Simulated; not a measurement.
# Ag7O8N, r2SCAN: a self-consistent calculation at fixed positions

Program: an electronic-structure code (development build), plane waves with its own PAW datasets. The cell is a crystal's, with a point defect. It was generated, and needn't be a real material.

## Input

Lengths are in Å, energies in eV and positions fractional. Keys for the starting density, mixing and convergence are left out.

```yaml
crystal:
  lattice:
    - [0.011913, 4.964179, 5.277706]
    - [4.74812, 0.043807, 5.245812]
    - [4.791373, 4.975539, 0.000553]
  atoms:
    - { symbol: Ag, position: [0.510013, 0.480857, 0.499544] }
    - { symbol: O, position: [0.366603, 0.377715, 0.367069] }
    - { symbol: O, position: [0.116949, 0.619418, 0.633661] }
    - { symbol: O, position: [0.376271, 0.367795, 0.888426] }
    - { symbol: O, position: [0.620184, 0.123269, 0.631319] }
    - { symbol: O, position: [0.861961, 0.378409, 0.375748] }
    - { symbol: O, position: [0.611777, 0.631893, 0.635203] }
    - { symbol: Ag, position: [0.367654, 0.892912, 0.367071] }
    - { symbol: O, position: [0.628686, 0.617651, 0.124266] }
    - { symbol: "N", position: [0.996138, 0.007181, 0.993859] }
    - { symbol: Ag, position: [0.76097, 0.749535, 0.250408] }
    - { symbol: Ag, position: [0.245642, 0.252433, 0.747919] }
    - { symbol: O, position: [0.24543, 0.765469, 0.741207] }
    - { symbol: Ag, position: [0.762009, 0.24792, 0.238777] }
    - { symbol: Ag, position: [0.758776, 0.247852, 0.74621] }
    - { symbol: Ag, position: [0.242534, 0.753056, 0.25417] }
kpoints:
  mp_grid: { grid: [3, 3, 3], shift: [0.5, 0.5, 0.0] }
magnetization:
  spin_polarized: false
scf:
  occupations: { method: gaussian, width: 0.2372 }
  lower_state_search: "off"
hamiltonian:
  pseudopotentials: { kind: paw }
  xc: r2scan
basis:
  ecutwfc: 500
```

## Result

- Free energy: -58117.7813 eV per cell, -3632.3613 eV per atom (its zero depends on the PAW datasets)
- Energy extrapolated to zero smearing: -58117.5054 eV per cell
- Valence electrons: 186
- k-points at the start of the run: 14
- Spin: not polarised

Electrons near each atom are the smooth valence density's integral over a sphere (radii in Å: Ag 1.40, O 0.95, N 1.02). The spheres may overlap, only waves up to 11 Å⁻¹ are summed, and the values aren't ionic charges.

| Atom | Electrons |
|---|---|
| Ag 1 | 18.98 |
| O 2 | 5.49 |
| O 3 | 5.41 |
| O 4 | 5.38 |
| O 5 | 5.51 |
| O 6 | 5.58 |
| O 7 | 5.40 |
| Ag 8 | 18.60 |
| O 9 | 5.53 |
| N 10 | 4.34 |
| Ag 11 | 18.21 |
| Ag 12 | 18.06 |
| O 13 | 5.24 |
| Ag 14 | 18.22 |
| Ag 15 | 18.12 |
| Ag 16 | 18.37 |

Long-wave Fourier components of the smooth valence density, as its integral over the cell times exp(-iG·r), in electrons:

| h k l | d, Å | Re | Im |
|---|---|---|---|
| 0 0 1 | 5.772 | -34.1 | -19.4 |
| 1 1 1 | 5.771 | -32.8 | -4.13 |
| 1 0 0 | 5.749 | -30.8 | 3.85 |
| 0 1 0 | 5.702 | -17.7 | -6.84 |
| 1 1 0 | 5.261 | 40.7 | -10.7 |
| 1 0 1 | 4.948 | 39.4 | 9.96 |
| 0 1 1 | 4.763 | 59.9 | -9.68 |
| 2 1 1 | 3.616 | -10.0 | -0.91 |
| 0 1 -1 | 3.593 | -28.8 | 1.39 |
| 1 0 -1 | 3.542 | 8.30 | 1.54 |
| 1 2 1 | 3.520 | -10.2 | 5.43 |
| 1 1 2 | 3.451 | 8.16 | 0.40 |
| 1 -1 0 | 3.412 | -9.91 | -4.23 |
| 2 1 0 | 3.131 | -0.79 | 16.0 |

This state isn't known to be the ground state.
